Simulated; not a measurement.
# Au4Pb2P4, a composed functional: a self-consistent calculation at fixed positions

Program: an electronic-structure code (development build), plane waves with its own PAW datasets. The cell is a slab in vacuum. It was generated, and needn't be a real material.

## Input

Lengths are in Å, energies in eV and positions fractional. Keys for the starting density, mixing and convergence are left out.

```yaml
crystal:
  lattice:
    - [3.241117, 0.0, 0.0]
    - [1.590214, -5.703499, 0.0]
    - [0.0, 0.0, 25.9890327]
  atoms:
    - { symbol: Au, position: [0.714032, 0.451482, 0.67293896] }
    - { symbol: Au, position: [0.178303, 0.608267, 0.46562283] }
    - { symbol: Au, position: [0.059264, 0.97184, 0.34956384] }
    - { symbol: Au, position: [0.002172, 0.974738, 0.56361073] }
    - { symbol: Pb, position: [0.470709, 0.933988, 0.67061701] }
    - { symbol: Pb, position: [0.446766, 0.040859, 0.46703784] }
    - { symbol: P, position: [0.807541, 0.355605, 0.32706104] }
    - { symbol: P, position: [0.189787, 0.633302, 0.55587705] }
    - { symbol: P, position: [0.077492, 0.64138, 0.36702913] }
    - { symbol: P, position: [0.812684, 0.364191, 0.5870733] }
kpoints:
  mp_grid: { grid: [6, 3, 1], shift: [0.0, 0.0, 0.0] }
magnetization:
  spin_polarized: false
scf:
  occupations: { method: cold, width: 0.0217 }
  lower_state_search: "off"
hamiltonian:
  pseudopotentials: { kind: paw }
  xc: { exchange: r2scan, correlation: pbesol }
efield:
  axis: 3
  dipole_correction: true
  amplitude: -0.002
basis:
  ecutwfc: 500
```

## Result

- Free energy: -79622.0749 eV per cell, -7962.2075 eV per atom (its zero depends on the PAW datasets)
- Energy extrapolated to zero smearing: -79622.0745 eV per cell
- Valence electrons: 124
- k-points at the start of the run: 10
- Spin: not polarised

Electrons near each atom are the smooth valence density's integral over a sphere (radii in Å: Au 1.40, Pb 1.40, P 1.39). The spheres may overlap, only waves up to 11 Å⁻¹ are summed, and the values aren't ionic charges.

| Atom | Electrons |
|---|---|
| Au 1 | 17.89 |
| Au 2 | 17.93 |
| Au 3 | 18.31 |
| Au 4 | 18.44 |
| Pb 5 | 11.96 |
| Pb 6 | 11.97 |
| P 7 | 4.45 |
| P 8 | 5.70 |
| P 9 | 5.23 |
| P 10 | 4.89 |

Long-wave Fourier components of the smooth valence density, as its integral over the cell times exp(-iG·r), in electrons:

| h k l | d, Å | Re | Im |
|---|---|---|---|
| 0 0 1 | 25.989 | -90.2 | 10.2 |
| 0 0 2 | 12.995 | 21.0 | -7.75 |
| 0 0 3 | 8.663 | 22.4 | -3.86 |
| 0 0 4 | 6.497 | -13.0 | 9.72 |
| 0 1 0 | 5.704 | 15.6 | 12.5 |
| 0 1 1 | 5.571 | -9.85 | -21.3 |
| 0 1 -1 | 5.571 | -16.5 | -2.58 |
| 0 1 2 | 5.223 | 1.08 | 16.3 |
| 0 1 -2 | 5.223 | 11.6 | 3.48 |
| 0 0 5 | 5.198 | -20.6 | -3.46 |
| 0 1 3 | 4.764 | 7.22 | 2.73 |
| 0 1 -3 | 4.764 | -2.26 | -15.1 |
| 0 0 6 | 4.332 | 32.2 | -4.14 |
| 0 1 4 | 4.286 | -10.7 | -21.8 |

This state isn't known to be the ground state.
